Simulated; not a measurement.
# N6Li6Th3, r2SCAN: a self-consistent calculation at fixed positions

Program: an electronic-structure code (development build), plane waves with its own PAW datasets. The cell is a crystal's, with a point defect. It was generated, and needn't be a real material.

## Input

Lengths are in Å, energies in eV and positions fractional. Keys for the starting density, mixing and convergence are left out.

```yaml
crystal:
  lattice:
    - [3.219003, 5.712601, 0.032082]
    - [-3.212866, 5.709058, -0.026694]
    - [0.050958, 0.002697, 5.661179]
  atoms:
    - { symbol: "N", position: [0.346964, 0.663263, 0.266377] }
    - { symbol: "N", position: [0.996468, 0.331889, 0.277605] }
    - { symbol: "N", position: [0.658918, 0.993336, 0.280874] }
    - { symbol: "N", position: [0.67503, 0.320793, 0.721571] }
    - { symbol: Li, position: [0.018819, 0.658515, 0.733469] }
    - { symbol: "N", position: [0.3323, 0.01135, 0.723035] }
    - { symbol: Th, position: [0.000866, 0.000982, 0.9938] }
    - { symbol: Th, position: [0.322657, 0.347975, 0.017295] }
    - { symbol: Th, position: [0.676191, 0.648493, 0.991471] }
    - { symbol: Li, position: [0.354532, 0.674436, 0.634601] }
    - { symbol: Li, position: [0.974265, 0.349049, 0.646134] }
    - { symbol: "N", position: [0.678315, 0.976384, 0.630795] }
    - { symbol: Li, position: [0.646021, 0.328845, 0.379909] }
    - { symbol: Li, position: [0.033095, 0.648702, 0.372986] }
    - { symbol: Li, position: [0.325831, 0.018848, 0.372881] }
kpoints:
  mp_grid: { grid: [3, 3, 3], shift: [0.5, 0.5, 0.5] }
magnetization:
  spin_polarized: false
scf:
  occupations: { method: cold, width: 0.1918 }
  lower_state_search: "off"
hamiltonian:
  pseudopotentials: { kind: paw }
  xc: r2scan
total_charge: 2
basis:
  ecutwfc: 500
```

## Result

- Free energy: -43293.6265 eV per cell, -2886.2418 eV per atom (its zero depends on the PAW datasets)
- Energy extrapolated to zero smearing: -43293.6297 eV per cell
- Valence electrons: 82
- k-points at the start of the run: 14
- Spin: not polarised

Electrons near each atom are the smooth valence density's integral over a sphere (radii in Å: N 1.02, Li 1.40, Th 1.40). The spheres may overlap, only waves up to 11 Å⁻¹ are summed, and the values aren't ionic charges.

| Atom | Electrons |
|---|---|
| N 1 | 4.68 |
| N 2 | 4.65 |
| N 3 | 4.52 |
| N 4 | 4.62 |
| Li 5 | 3.29 |
| N 6 | 4.56 |
| Th 7 | 8.40 |
| Th 8 | 8.45 |
| Th 9 | 8.42 |
| Li 10 | 3.12 |
| Li 11 | 3.19 |
| N 12 | 4.28 |
| Li 13 | 3.24 |
| Li 14 | 2.94 |
| Li 15 | 3.23 |

Long-wave Fourier components of the smooth valence density, as its integral over the cell times exp(-iG·r), in electrons:

| h k l | d, Å | Re | Im |
|---|---|---|---|
| 1 1 0 | 5.711 | 0.23 | -0.82 |
| 0 0 1 | 5.660 | 9.41 | -0.48 |
| 1 0 0 | 5.606 | -2.73 | 1.58 |
| 0 1 0 | 5.601 | 1.30 | -2.12 |
| 1 1 1 | 4.022 | 2.47 | -0.08 |
| 1 1 -1 | 4.018 | -0.35 | -1.42 |
| 1 0 1 | 4.016 | -0.63 | -2.94 |
| 0 1 -1 | 4.012 | -3.57 | -2.43 |
| 1 0 -1 | 3.951 | 4.97 | -0.14 |
| 0 1 1 | 3.951 | -1.87 | 3.49 |
| 2 1 0 | 3.278 | -2.81 | -2.36 |
| 1 2 0 | 3.275 | -4.31 | 2.60 |
| 1 -1 0 | 3.216 | -3.57 | 3.35 |
| 2 2 0 | 2.855 | 0.19 | -0.36 |

This state isn't known to be the ground state.
